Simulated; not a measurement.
# CuO2Ca2Br2Hg2La2, r2SCAN: a self-consistent calculation at fixed positions

Program: an electronic-structure code (development build), plane waves with its own PAW datasets. The cell is a stack of two films. It was generated, and needn't be a real material.

## Input

Lengths are in Å, energies in eV and positions fractional. Keys for the starting density, mixing and convergence are left out.

```yaml
crystal:
  lattice:
    - [3.943216, -0.000827, -0.063199]
    - [0.000827, -3.802041, 0.046818]
    - [-0.275126, -0.203816, 16.932112]
  atoms:
    - { symbol: Cu, position: [0.903259, 0.760873, 0.261069], spin: 1.0 }
    - { symbol: O, position: [0.860915, 0.2958, 0.242552] }
    - { symbol: O, position: [0.34998, 0.716732, 0.260521] }
    - { symbol: Ca, position: [0.372631, 0.247443, 0.349005] }
    - { symbol: Ca, position: [0.389183, 0.276074, 0.16471] }
    - { symbol: Br, position: [0.899549, 0.761245, 0.077602] }
    - { symbol: Br, position: [0.833041, 0.688415, 0.432746] }
    - { symbol: Hg, position: [0.478531, 0.012635, 0.593811] }
    - { symbol: Hg, position: [0.427401, 0.078398, 0.812773] }
    - { symbol: La, position: [0.991883, 0.572438, 0.702456] }
    - { symbol: La, position: [0.916528, 0.525211, 0.942846] }
kpoints:
  mp_grid: { grid: [5, 5, 1], shift: [0.5, 0.5, 0.5] }
magnetization:
  spin_polarized: true
scf:
  occupations: { method: fermi_dirac }
hamiltonian:
  pseudopotentials: { kind: paw }
  xc: r2scan
basis:
  ecutwfc: 500
```

## Result

- Free energy: -57191.3366 eV per cell, -5199.2124 eV per atom (its zero depends on the PAW datasets)
- Energy extrapolated to zero smearing: -57191.2645 eV per cell
- Valence electrons: 127
- k-points at the start of the run: 13
- Spin: collinear
- Total spin moment of the cell: about 0.5 μB

Electrons near each atom are the smooth valence density's integral over a sphere (radii in Å: Cu 1.40, O 0.95, Ca 1.40, Br 1.40, Hg 1.40, La 1.40). The spheres may overlap, only waves up to 11 Å⁻¹ are summed, and the values aren't ionic charges. The spin moments are the program's own, from other spheres that don't overlap.

| Atom | Electrons | Spin moment, μB |
|---|---|---|
| Cu 1 | 19.55 | 0.00 |
| O 2 | 5.75 | 0.00 |
| O 3 | 5.76 | 0.00 |
| Ca 4 | 8.47 | 0.00 |
| Ca 5 | 8.56 | 0.00 |
| Br 6 | 6.36 | 0.00 |
| Br 7 | 6.14 | 0.00 |
| Hg 8 | 18.60 | 0.01 |
| Hg 9 | 18.67 | 0.00 |
| La 10 | 8.20 | 0.10 |
| La 11 | 8.32 | 0.05 |

Long-wave Fourier components of the smooth valence density, as its integral over the cell times exp(-iG·r), in electrons:

| h k l | d, Å | Re | Im |
|---|---|---|---|
| 0 0 1 | 16.922 | -4.34 | -9.96 |
| 0 0 2 | 8.461 | -36.1 | -0.12 |
| 0 0 3 | 5.641 | -0.27 | 27.5 |
| 0 0 4 | 4.230 | 6.57 | -17.4 |
| 1 0 0 | 3.942 | -8.73 | 0.37 |
| 1 0 -1 | 3.867 | 0.73 | 22.0 |
| 1 0 1 | 3.812 | 20.3 | -20.1 |
| 0 1 0 | 3.801 | 13.6 | 5.72 |
| 0 1 1 | 3.728 | 2.98 | 13.6 |
| 0 1 -1 | 3.690 | -22.4 | -18.9 |
| 1 0 -2 | 3.618 | -4.25 | -0.29 |
| 1 0 2 | 3.530 | -2.56 | 7.62 |
| 0 1 2 | 3.499 | -0.31 | -7.87 |
| 0 1 -2 | 3.436 | -4.42 | 1.91 |

This state isn't known to be the ground state.
